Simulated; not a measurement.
# RbCd4As3, a composed functional: a self-consistent calculation at fixed positions

Program: an electronic-structure code (development build), plane waves with its own PAW datasets. The cell is a slab in vacuum. It was generated, and needn't be a real material.

## Input

Lengths are in Å, energies in eV and positions fractional. Keys for the starting density, mixing and convergence are left out.

```yaml
crystal:
  lattice:
    - [4.438727, 0.0, 0.0]
    - [-2.237746, 3.854154, 0.0]
    - [0.0, 0.0, 26.69228349]
  atoms:
    - { symbol: Rb, position: [0.398003, 0.611722, 0.4225406] }
    - { symbol: Cd, position: [0.055439, 0.933093, 0.31844409] }
    - { symbol: Cd, position: [0.72022, 0.256879, 0.53033958] }
    - { symbol: Cd, position: [0.080638, 0.874559, 0.60676002] }
    - { symbol: Cd, position: [0.409072, 0.593559, 0.68155591] }
    - { symbol: As, position: [0.073996, 0.928587, 0.50574666] }
    - { symbol: As, position: [0.754608, 0.248444, 0.33402339] }
    - { symbol: As, position: [0.76144, 0.272908, 0.63648305] }
kpoints:
  mp_grid: { grid: [5, 5, 1], shift: [0.0, 0.0, 0.0] }
magnetization:
  spin_polarized: false
scf:
  occupations: { method: fermi_dirac, width: 0.0641 }
  lower_state_search: "off"
hamiltonian:
  pseudopotentials: { kind: paw }
  xc: { exchange: r2scan, correlation: pbe }
efield:
  axis: 3
  dipole_correction: true
  amplitude: -0.055
basis:
  ecutwfc: 500
```

## Result

- Free energy: -50941.3412 eV per cell, -6367.6676 eV per atom (its zero depends on the PAW datasets)
- Energy extrapolated to zero smearing: -50941.3097 eV per cell
- Valence electrons: 134
- k-points at the start of the run: 13
- Spin: not polarised

Electrons near each atom are the smooth valence density's integral over a sphere (radii in Å: Rb 1.40, Cd 1.40, As 1.40). The spheres may overlap, only waves up to 11 Å⁻¹ are summed, and the values aren't ionic charges.

| Atom | Electrons |
|---|---|
| Rb 1 | 7.50 |
| Cd 2 | 18.76 |
| Cd 3 | 18.78 |
| Cd 4 | 18.82 |
| Cd 5 | 18.62 |
| As 6 | 14.18 |
| As 7 | 14.12 |
| As 8 | 14.21 |

Long-wave Fourier components of the smooth valence density, as its integral over the cell times exp(-iG·r), in electrons:

| h k l | d, Å | Re | Im |
|---|---|---|---|
| 0 0 1 | 26.692 | -91.7 | 10.9 |
| 0 0 2 | 13.346 | 7.21 | -22.0 |
| 0 0 3 | 8.897 | 39.7 | 28.4 |
| 0 0 4 | 6.673 | -17.9 | -23.6 |
| 0 0 5 | 5.338 | -30.9 | 8.07 |
| 0 0 6 | 4.449 | 48.0 | 7.14 |
| 1 -1 0 | 3.854 | -8.58 | -19.3 |
| 0 1 0 | 3.854 | 16.2 | -4.36 |
| 1 0 0 | 3.839 | 19.4 | 8.95 |
| 1 -1 1 | 3.815 | 0.75 | 14.8 |
| 1 -1 -1 | 3.815 | 18.3 | 22.1 |
| 0 1 1 | 3.815 | -20.0 | -11.1 |
| 0 1 -1 | 3.815 | -8.29 | 22.4 |
| 0 0 7 | 3.813 | -22.7 | -8.95 |

This state isn't known to be the ground state.
